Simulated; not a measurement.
# CdMgC2O6, PBE: a self-consistent calculation at fixed positions

Program: an electronic-structure code (development build), plane waves with its own PAW datasets. The cell matches entry 9000106 of the Crystallography Open Database, at 1.001 times its volume per atom.

## Input

Lengths are in Å, energies in eV and positions fractional. Keys for the starting density, mixing and convergence are left out.

```yaml
crystal:
  lattice:
    - [2.389439, 4.138627, 0.0]
    - [-2.389439, 4.138627, 0.0]
    - [0.0, -2.759084, 5.21572]
  atoms:
    - { symbol: Cd, position: [0.0, 0.0, 0.0] }
    - { symbol: Mg, position: [0.5, 0.5, 0.5] }
    - { symbol: C, position: [0.2435, 0.2435, 0.7305] }
    - { symbol: C, position: [0.7565, 0.7565, 0.2695] }
    - { symbol: O, position: [0.7618, 0.7662, 0.8367] }
    - { symbol: O, position: [0.3087, 0.7618, 0.8367] }
    - { symbol: O, position: [0.7662, 0.3087, 0.8367] }
    - { symbol: O, position: [0.2382, 0.2338, 0.1633] }
    - { symbol: O, position: [0.6913, 0.2382, 0.1633] }
    - { symbol: O, position: [0.2338, 0.6913, 0.1633] }
kpoints:
  mp_grid: { grid: [5, 5, 4], shift: [0.5, 0.5, 0.0] }
magnetization:
  spin_polarized: false
scf:
  occupations: { method: fermi_dirac }
  lower_state_search: "off"
hamiltonian:
  pseudopotentials: { kind: paw }
  xc: pbe
basis:
  ecutwfc: 420
```

## Result

- Free energy: -14047.4957 eV per cell, -1404.7496 eV per atom (its zero depends on the PAW datasets)
- Energy extrapolated to zero smearing: -14047.4163 eV per cell
- Valence electrons: 74
- k-points at the start of the run: 51
- Spin: not polarised

Electrons near each atom are the smooth valence density's integral over a sphere (radii in Å: Cd 1.40, Mg 1.40, C 1.06, O 0.95). The spheres may overlap, only waves up to 11 Å⁻¹ are summed, and the values aren't ionic charges.

| Atom | Electrons |
|---|---|
| Cd 1 | 22.78 |
| Mg 2 | 9.19 |
| C 3 | 2.81 |
| C 4 | 2.81 |
| O 5 | 5.68 |
| O 6 | 5.68 |
| O 7 | 5.68 |
| O 8 | 5.68 |
| O 9 | 5.68 |
| O 10 | 5.68 |

Long-wave Fourier components of the smooth valence density, as its integral over the cell times exp(-iG·r), in electrons:

| h k l | d, Å | Re | Im |
|---|---|---|---|
| 0 0 1 | 5.216 | 24.7 | 0.00 |
| 1 0 0 | 4.001 | 5.90 | 0.00 |
| 0 1 0 | 4.001 | 5.90 | 0.00 |
| 1 1 -1 | 4.001 | 5.90 | 0.00 |
| 1 0 -1 | 3.658 | 25.3 | 0.00 |
| 0 1 -1 | 3.658 | 25.3 | 0.00 |
| 1 1 0 | 3.658 | 25.3 | 0.00 |
| 1 0 1 | 2.843 | 14.7 | 0.00 |
| 0 1 1 | 2.843 | 14.7 | 0.00 |
| 1 1 -2 | 2.843 | 14.7 | 0.00 |
| 0 0 2 | 2.608 | 4.09 | 0.00 |
| 0 1 -2 | 2.496 | 13.4 | 0.00 |
| 1 0 -2 | 2.496 | 13.4 | 0.00 |
| 1 1 1 | 2.496 | 13.4 | 0.00 |

This state isn't known to be the ground state.
